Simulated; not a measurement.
# Pt2NiO6B2, a composed functional: a self-consistent calculation at fixed positions

Program: an electronic-structure code (development build), plane waves with its own PAW datasets. The cell is a known structure type with other elements put in, then strained and with its atoms displaced. It was generated, and needn't be a real material.

## Input

Lengths are in Å, energies in eV and positions fractional. Keys for the starting density, mixing and convergence are left out.

```yaml
crystal:
  lattice:
    - [-0.038432, 4.689631, 0.010525]
    - [4.092508, -2.378517, 0.01376]
    - [2.616126, -0.032756, -4.749425]
  atoms:
    - { symbol: Pt, position: [0.283434, 0.585193, 0.178367] }
    - { symbol: Pt, position: [0.689641, 0.405511, 0.825465] }
    - { symbol: Ni, position: [0.498072, 0.014001, 0.496428] }
    - { symbol: O, position: [0.738023, 0.949717, 0.758498] }
    - { symbol: O, position: [0.798338, 0.05162, 0.235841] }
    - { symbol: O, position: [0.253049, 0.042356, 0.236006] }
    - { symbol: O, position: [0.203083, 0.946952, 0.772544] }
    - { symbol: O, position: [0.2343, 0.472205, 0.66547] }
    - { symbol: O, position: [0.764236, 0.533778, 0.33988] }
    - { symbol: B, position: [0.065749, 0.136061, 0.738901] }
    - { symbol: B, position: [0.94341, 0.874868, 0.248082] }
kpoints:
  mp_grid: { grid: [5, 5, 4], shift: [0.5, 0.0, 0.5] }
magnetization:
  spin_polarized: false
scf:
  occupations: { method: fermi_dirac, width: 0.0136 }
  lower_state_search: "off"
hamiltonian:
  pseudopotentials: { kind: paw }
  xc:
    exchange: { pbe: { weight: 1.0, kappa: 0.877, mu: 0.176 } }
    correlation: pbe
basis:
  ecutwfc: 420
```

## Result

- Free energy: -34414.9856 eV per cell, -3128.6351 eV per atom (its zero depends on the PAW datasets)
- Energy extrapolated to zero smearing: -34414.9819 eV per cell
- Valence electrons: 96
- k-points at the start of the run: 50
- Spin: not polarised

Electrons near each atom are the smooth valence density's integral over a sphere (radii in Å: Pt 1.40, Ni 1.38, O 0.95, B 1.15). The spheres may overlap, only waves up to 11 Å⁻¹ are summed, and the values aren't ionic charges.

| Atom | Electrons |
|---|---|
| Pt 1 | 16.81 |
| Pt 2 | 16.80 |
| Ni 3 | 19.25 |
| O 4 | 5.96 |
| O 5 | 5.94 |
| O 6 | 6.06 |
| O 7 | 5.96 |
| O 8 | 6.00 |
| O 9 | 6.02 |
| B 10 | 6.88 |
| B 11 | 7.20 |

Long-wave Fourier components of the smooth valence density, as its integral over the cell times exp(-iG·r), in electrons:

| h k l | d, Å | Re | Im |
|---|---|---|---|
| 0 0 1 | 4.762 | -6.58 | -0.45 |
| 1 -1 0 | 3.944 | -15.6 | -1.82 |
| 1 0 0 | 3.900 | -15.9 | -0.93 |
| 0 1 1 | 3.889 | -7.24 | 0.74 |
| 0 1 0 | 3.577 | 4.32 | -1.51 |
| 1 -1 -1 | 3.538 | -0.96 | -0.54 |
| 1 0 1 | 3.488 | -1.14 | -2.06 |
| 1 -1 1 | 2.703 | 19.0 | 1.64 |
| 1 0 -1 | 2.697 | 19.2 | 1.08 |
| 0 1 2 | 2.651 | 15.2 | -0.74 |
| 0 0 2 | 2.381 | -17.9 | 0.90 |
| 0 1 -1 | 2.367 | -19.1 | 0.93 |
| 1 -2 -1 | 2.366 | 23.3 | 1.92 |
| 2 -1 0 | 2.345 | 22.7 | 3.66 |

This state isn't known to be the ground state.
